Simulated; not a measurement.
# P6Zr, PBE: a self-consistent calculation at fixed positions

Program: an electronic-structure code (development build), plane waves with its own PAW datasets. The system is an isolated atom, molecule or cluster in a periodic box.

## Input

Lengths are in Å, energies in eV and positions fractional. Keys for the starting density, mixing and convergence are left out.

```yaml
crystal:
  lattice:
    - [15.367918, 0.0, 0.0]
    - [0.0, 15.053276, 0.0]
    - [0.0, 0.0, 15.255056]
  atoms:
    - { symbol: P, position: [0.412312674, 0.567965656, 0.63080576] }
    - { symbol: P, position: [0.55900675, 0.374143059, 0.602727309] }
    - { symbol: P, position: [0.366482862, 0.400537598, 0.458335317] }
    - { symbol: P, position: [0.633517138, 0.600075789, 0.54021206] }
    - { symbol: P, position: [0.44086465, 0.625856941, 0.396104736] }
    - { symbol: P, position: [0.588559311, 0.433557881, 0.36919424] }
    - { symbol: Zr, position: [0.500111268, 0.498865098, 0.500729072] }
  symmetry: { detect: false, time_reversal: true }
kpoints:
  mp_grid: { grid: [1, 1, 1], shift: [0.0, 0.0, 0.0] }
magnetization:
  spin_polarized: false
scf:
  occupations: { method: fermi_dirac }
  lower_state_search: "off"
hamiltonian:
  pseudopotentials: { kind: paw }
  xc: pbe
basis:
  ecutwfc: 420
```

## Result

- Free energy: -8704.2453 eV per cell, -1243.4636 eV per atom (its zero depends on the PAW datasets)
- Energy extrapolated to zero smearing: -8703.9837 eV per cell
- Valence electrons: 42
- k-points at the start of the run: 1
- Spin: not polarised

Electrons near each atom are the smooth valence density's integral over a sphere (radii in Å: P 1.39, Zr 1.40). The spheres may overlap, only waves up to 11 Å⁻¹ are summed, and the values aren't ionic charges.

| Atom | Electrons |
|---|---|
| P 1 | 3.86 |
| P 2 | 3.87 |
| P 3 | 3.87 |
| P 4 | 3.86 |
| P 5 | 3.85 |
| P 6 | 3.86 |
| Zr 7 | 10.14 |

Long-wave Fourier components of the smooth valence density, as its integral over the cell times exp(-iG·r), in electrons:

| h k l | d, Å | Re | Im |
|---|---|---|---|
| 1 0 0 | 15.368 | -35.1 | 0.03 |
| 0 0 1 | 15.255 | -35.0 | -0.01 |
| 0 1 0 | 15.053 | -34.8 | -0.03 |
| 1 0 1 | 10.827 | 29.1 | -0.05 |
| 1 0 -1 | 10.827 | 29.5 | -0.02 |
| 1 1 0 | 10.754 | 29.7 | 0.01 |
| 1 -1 0 | 10.754 | 29.0 | -0.06 |
| 0 1 1 | 10.715 | 29.1 | 0.06 |
| 0 1 -1 | 10.715 | 29.4 | 0.04 |
| 1 1 1 | 8.789 | -24.9 | 0.00 |
| 1 1 -1 | 8.789 | -23.3 | -0.06 |
| 1 -1 1 | 8.789 | -25.3 | 0.08 |
| 1 -1 -1 | 8.789 | -25.3 | 0.09 |
| 2 0 0 | 7.684 | 19.7 | -0.03 |

This state isn't known to be the ground state.
